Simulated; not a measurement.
# Pb2O6Rb4, PBEsol with spin-orbit coupling: a self-consistent calculation at fixed positions

Program: an electronic-structure code (development build), plane waves with its own PAW datasets. The cell is strained, with displaced atoms. It was generated, and needn't be a real material.

## Input

Lengths are in Å, energies in eV and positions fractional. Keys for the starting density, mixing and convergence are left out.

```yaml
crystal:
  lattice:
    - [5.348109, 3.844719, -0.041362]
    - [5.406835, -3.92965, -0.203082]
    - [0.135574, -0.129717, -6.347642]
  atoms:
    - { symbol: Pb, position: [0.105527, 0.907008, 0.720709] }
    - { symbol: Pb, position: [0.927576, 0.042772, 0.261659] }
    - { symbol: O, position: [0.136017, 0.066875, 0.970929] }
    - { symbol: O, position: [0.875904, 0.866866, 0.494973] }
    - { symbol: O, position: [0.891924, 0.872325, 0.992698] }
    - { symbol: O, position: [0.114036, 0.124476, 0.480333] }
    - { symbol: O, position: [0.405811, 0.59212, 0.801138] }
    - { symbol: O, position: [0.62927, 0.348481, 0.302649] }
    - { symbol: Rb, position: [0.450363, 0.215629, 0.755391] }
    - { symbol: Rb, position: [0.500478, 0.802477, 0.258305] }
    - { symbol: Rb, position: [0.815213, 0.520677, 0.765697] }
    - { symbol: Rb, position: [0.190509, 0.482654, 0.257944] }
kpoints:
  mp_grid: { grid: [3, 3, 3], shift: [0.5, 0.5, 0.0] }
magnetization:
  noncollinear: true
  spin_orbit: true
scf:
  occupations: { method: fermi_dirac }
hamiltonian:
  pseudopotentials: { kind: paw_fr }
  xc: pbesol
basis:
  ecutwfc: 420
```

## Result

- Free energy: -39816.0338 eV per cell, -3318.0028 eV per atom (its zero depends on the PAW datasets)
- Energy extrapolated to zero smearing: -39816.0086 eV per cell
- Valence electrons: 100
- k-points at the start of the run: 14
- Spin: spinor wavefunctions, with every site's spin moment under 0.01 μB

Electrons near each atom are the smooth valence density's integral over a sphere (radii in Å: Pb 1.40, O 0.95, Rb 1.40). The spheres may overlap, only waves up to 11 Å⁻¹ are summed, and the values aren't ionic charges.

| Atom | Electrons |
|---|---|
| Pb 1 | 12.29 |
| Pb 2 | 12.38 |
| O 3 | 5.60 |
| O 4 | 5.67 |
| O 5 | 5.54 |
| O 6 | 5.64 |
| O 7 | 5.43 |
| O 8 | 5.41 |
| Rb 9 | 7.50 |
| Rb 10 | 7.46 |
| Rb 11 | 7.47 |
| Rb 12 | 7.46 |

Long-wave Fourier components of the smooth valence density, as its integral over the cell times exp(-iG·r), in electrons:

| h k l | d, Å | Re | Im |
|---|---|---|---|
| 0 0 1 | 6.339 | -2.75 | 0.29 |
| 0 1 0 | 6.339 | 19.5 | 3.69 |
| 1 0 0 | 6.254 | 18.8 | -3.77 |
| 1 1 0 | 5.373 | 23.2 | 1.92 |
| 0 1 1 | 4.620 | -6.94 | -0.18 |
| 1 0 -1 | 4.469 | -10.4 | -0.34 |
| 1 0 1 | 4.436 | 5.99 | -2.91 |
| 0 1 -1 | 4.356 | 3.45 | 5.60 |
| 1 1 1 | 4.190 | 2.16 | -1.28 |
| 1 1 -1 | 4.013 | -3.65 | 0.73 |
| 1 -1 0 | 3.884 | 26.8 | -6.07 |
| 1 -1 -1 | 3.374 | -23.6 | -0.91 |
| 1 2 0 | 3.271 | 10.7 | -0.07 |
| 1 -1 1 | 3.254 | 21.7 | 1.60 |

This state isn't known to be the ground state.
